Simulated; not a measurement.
# Rh2O4H2, PBE with spin-orbit coupling: a self-consistent calculation at fixed positions

Program: an electronic-structure code (development build), plane waves with its own PAW datasets. The cell is a known structure type with other elements put in, at an estimated volume. It was generated, and needn't be a real material.

## Input

Lengths are in Å, energies in eV and positions fractional. Keys for the starting density, mixing and convergence are left out.

```yaml
crystal:
  lattice:
    - [1.46229928, 2.53277426, 0.0]
    - [-1.46229928, 2.53277426, 0.0]
    - [0.0, 0.0, 9.01964873]
  atoms:
    - { symbol: Rh, position: [0.0, 0.0, 0.0], spin: 1, spin_axis: [0.0, 0.0, 1.0] }
    - { symbol: Rh, position: [0.0, 0.0, 0.5], spin: 1, spin_axis: [0.0, 0.0, 1.0] }
    - { symbol: O, position: [0.33333, 0.33334, 0.1077] }
    - { symbol: O, position: [0.66666, 0.66667, 0.6077] }
    - { symbol: O, position: [0.33333, 0.33334, 0.3923] }
    - { symbol: O, position: [0.66667, 0.66667, 0.8923] }
    - { symbol: H, position: [0.33333, 0.33334, 0.25] }
    - { symbol: H, position: [0.66666, 0.66667, 0.75] }
kpoints:
  mp_grid: { grid: [7, 7, 2], shift: [0.0, 0.0, 0.0] }
magnetization:
  noncollinear: true
  spin_orbit: true
scf:
  occupations: { method: fermi_dirac, width: 0.0123 }
hamiltonian:
  pseudopotentials: { kind: paw_fr }
  xc: pbe
basis:
  ecutwfc: 420
```

## Result

- Free energy: -15105.9342 eV per cell, -1888.2418 eV per atom (its zero depends on the PAW datasets)
- Energy extrapolated to zero smearing: -15105.9342 eV per cell
- Valence electrons: 60
- k-points at the start of the run: 16
- Spin: spinor wavefunctions, with every site's spin moment under 0.01 μB

Electrons near each atom are the smooth valence density's integral over a sphere (radii in Å: Rh 1.40, O 0.95, H 0.66). The spheres may overlap, only waves up to 11 Å⁻¹ are summed, and the values aren't ionic charges.

| Atom | Electrons |
|---|---|
| Rh 1 | 17.45 |
| Rh 2 | 17.45 |
| O 3 | 5.86 |
| O 4 | 5.86 |
| O 5 | 5.86 |
| O 6 | 5.86 |
| H 7 | 0.70 |
| H 8 | 0.70 |

Long-wave Fourier components of the smooth valence density, as the integral over the cell of the density times exp(-iG·r), in electrons:

| h k l | d, Å | Re | Im |
|---|---|---|---|
| 0 0 2 | 4.510 | 30.1 | 0.00 |
| 0 1 0 | 2.533 | 10.0 | 0.00 |
| 1 0 0 | 2.533 | 10.0 | 0.00 |
| 1 1 0 | 2.533 | 10.0 | 0.00 |
| 0 1 1 | 2.438 | -8.95 | 0.00 |
| 0 1 -1 | 2.438 | 8.95 | 0.00 |
| 1 0 1 | 2.438 | -8.95 | 0.00 |
| 1 0 -1 | 2.438 | 8.95 | 0.00 |
| 1 1 1 | 2.438 | 8.95 | 0.00 |
| 1 1 -1 | 2.438 | -8.95 | 0.00 |
| 0 0 4 | 2.255 | 3.86 | 0.00 |
| 0 1 2 | 2.208 | 14.4 | 0.00 |
| 0 1 -2 | 2.208 | 14.4 | 0.00 |
| 1 0 2 | 2.208 | 14.4 | 0.00 |

This state isn't known to be the ground state.
